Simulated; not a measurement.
# CaTl3, HSE06 with spin-orbit coupling: a self-consistent calculation at fixed positions

Program: an electronic-structure code (development build), plane waves with its own PAW datasets. The cell is a known structure type with other elements put in, at an estimated volume. It was generated, and needn't be a real material.

## Input

Lengths are in Å, energies in eV and positions fractional. Keys for the starting density, mixing and convergence are left out.

```yaml
crystal:
  lattice:
    - [4.73238, 0.0, 0.0]
    - [0.0, 4.73238, 0.0]
    - [0.0, 0.0, 4.73238]
  atoms:
    - { symbol: Ca, position: [0.0, 0.0, 0.0] }
    - { symbol: Tl, position: [0.0, 0.5, 0.5] }
    - { symbol: Tl, position: [0.5, 0.0, 0.5] }
    - { symbol: Tl, position: [0.5, 0.5, 0.0] }
kpoints:
  mp_grid: { grid: [2, 2, 2], shift: [0, 0, 0] }
magnetization:
  noncollinear: true
  spin_orbit: true
scf:
  occupations: { method: fermi_dirac }
hamiltonian:
  pseudopotentials: { kind: paw_fr }
  xc: hse06
basis:
  ecutwfc: 420
```

## Result

The hybrid ran on the mesh above. Its free energy and density were then corrected to a 4×4×4 mesh, by adding the change that a PBE run showed between the two meshes.

- Free energy: -36189.2337 eV per cell, -9047.3084 eV per atom (its zero depends on the PAW datasets)
- Valence electrons: 49
- k-points at the start of the run: 4
- Spin: spinor wavefunctions, with every site's spin moment under 0.01 μB

Electrons near each atom are the smooth valence density's integral over a sphere (radii in Å: Ca 1.40, Tl 1.40). The spheres may overlap, only waves up to 11 Å⁻¹ are summed, and the values aren't ionic charges.

| Atom | Electrons |
|---|---|
| Ca 1 | 8.39 |
| Tl 2 | 11.33 |
| Tl 3 | 11.33 |
| Tl 4 | 11.33 |

Long-wave Fourier components of the smooth valence density, as its integral over the cell times exp(-iG·r), in electrons:

| h k l | d, Å | Re | Im |
|---|---|---|---|
| 0 0 1 | 4.732 | -2.38 | 0.00 |
| 0 1 0 | 4.732 | -2.38 | 0.00 |
| 1 0 0 | 4.732 | -2.38 | 0.00 |
| 0 1 1 | 3.346 | -1.74 | 0.00 |
| 0 1 -1 | 3.346 | -1.74 | 0.00 |
| 1 0 1 | 3.346 | -1.74 | 0.00 |
| 1 0 -1 | 3.346 | -1.74 | 0.00 |
| 1 1 0 | 3.346 | -1.74 | 0.00 |
| 1 -1 0 | 3.346 | -1.74 | 0.00 |
| 1 1 1 | 2.732 | 23.6 | 0.00 |
| 1 1 -1 | 2.732 | 23.6 | 0.00 |
| 1 -1 1 | 2.732 | 23.6 | 0.00 |
| 1 -1 -1 | 2.732 | 23.6 | 0.00 |
| 0 0 2 | 2.366 | 19.6 | 0.00 |

This state isn't known to be the ground state.
